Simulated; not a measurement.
# In3Nb, PBE: a self-consistent calculation at fixed positions

Program: an electronic-structure code (development build), plane waves with its own PAW datasets. The cell is a known structure type with other elements put in, then strained and with its atoms displaced. It was generated, and needn't be a real material.

## Input

Lengths are in Å, energies in eV and positions fractional. Keys for the starting density, mixing and convergence are left out.

```yaml
crystal:
  lattice:
    - [4.409898, 0.023361, -0.044271]
    - [0.023361, 4.455004, -0.065768]
    - [-0.044271, -0.065768, 4.487542]
  atoms:
    - { symbol: In, position: [0.952278, 0.555749, 0.53198] }
    - { symbol: In, position: [0.540461, 0.986261, 0.539629] }
    - { symbol: In, position: [0.435848, 0.512534, 0.947118] }
    - { symbol: Nb, position: [0.985202, 0.988737, 0.961222] }
kpoints:
  mp_grid: { grid: [4, 4, 4], shift: [0.5, 0.0, 0.5] }
magnetization:
  spin_polarized: false
scf:
  occupations: { method: fermi_dirac }
  lower_state_search: "off"
hamiltonian:
  pseudopotentials: { kind: paw }
  xc: pbe
basis:
  ecutwfc: 420
```

## Result

- Free energy: -21343.4565 eV per cell, -5335.8641 eV per atom (its zero depends on the PAW datasets)
- Energy extrapolated to zero smearing: -21343.3888 eV per cell
- Valence electrons: 52
- k-points at the start of the run: 32
- Spin: not polarised

Electrons near each atom are the smooth valence density's integral over a sphere (radii in Å: In 1.40, Nb 1.40). The spheres may overlap, only waves up to 11 Å⁻¹ are summed, and the values aren't ionic charges.

| Atom | Electrons |
|---|---|
| In 1 | 11.66 |
| In 2 | 11.66 |
| In 3 | 11.58 |
| Nb 4 | 11.26 |

Long-wave Fourier components of the smooth valence density, as its integral over the cell times exp(-iG·r), in electrons:

| h k l | d, Å | Re | Im |
|---|---|---|---|
| 0 0 1 | 4.485 | -0.73 | 9.98 |
| 0 1 0 | 4.453 | 0.15 | 5.71 |
| 1 0 0 | 4.409 | 0.20 | 2.38 |
| 0 1 -1 | 3.208 | 0.18 | -1.91 |
| 1 0 -1 | 3.176 | 0.17 | -5.57 |
| 1 1 0 | 3.149 | -1.16 | 5.45 |
| 1 -1 0 | 3.118 | 0.37 | 1.62 |
| 0 1 1 | 3.115 | -2.00 | -2.50 |
| 1 0 1 | 3.114 | -0.14 | -7.39 |
| 1 1 -1 | 2.620 | 25.5 | 1.01 |
| 1 -1 1 | 2.568 | 20.9 | 5.39 |
| 1 -1 -1 | 2.552 | 22.3 | 3.95 |
| 1 1 1 | 2.536 | 22.0 | 1.92 |
| 0 0 2 | 2.243 | 18.2 | 0.73 |

This state isn't known to be the ground state.
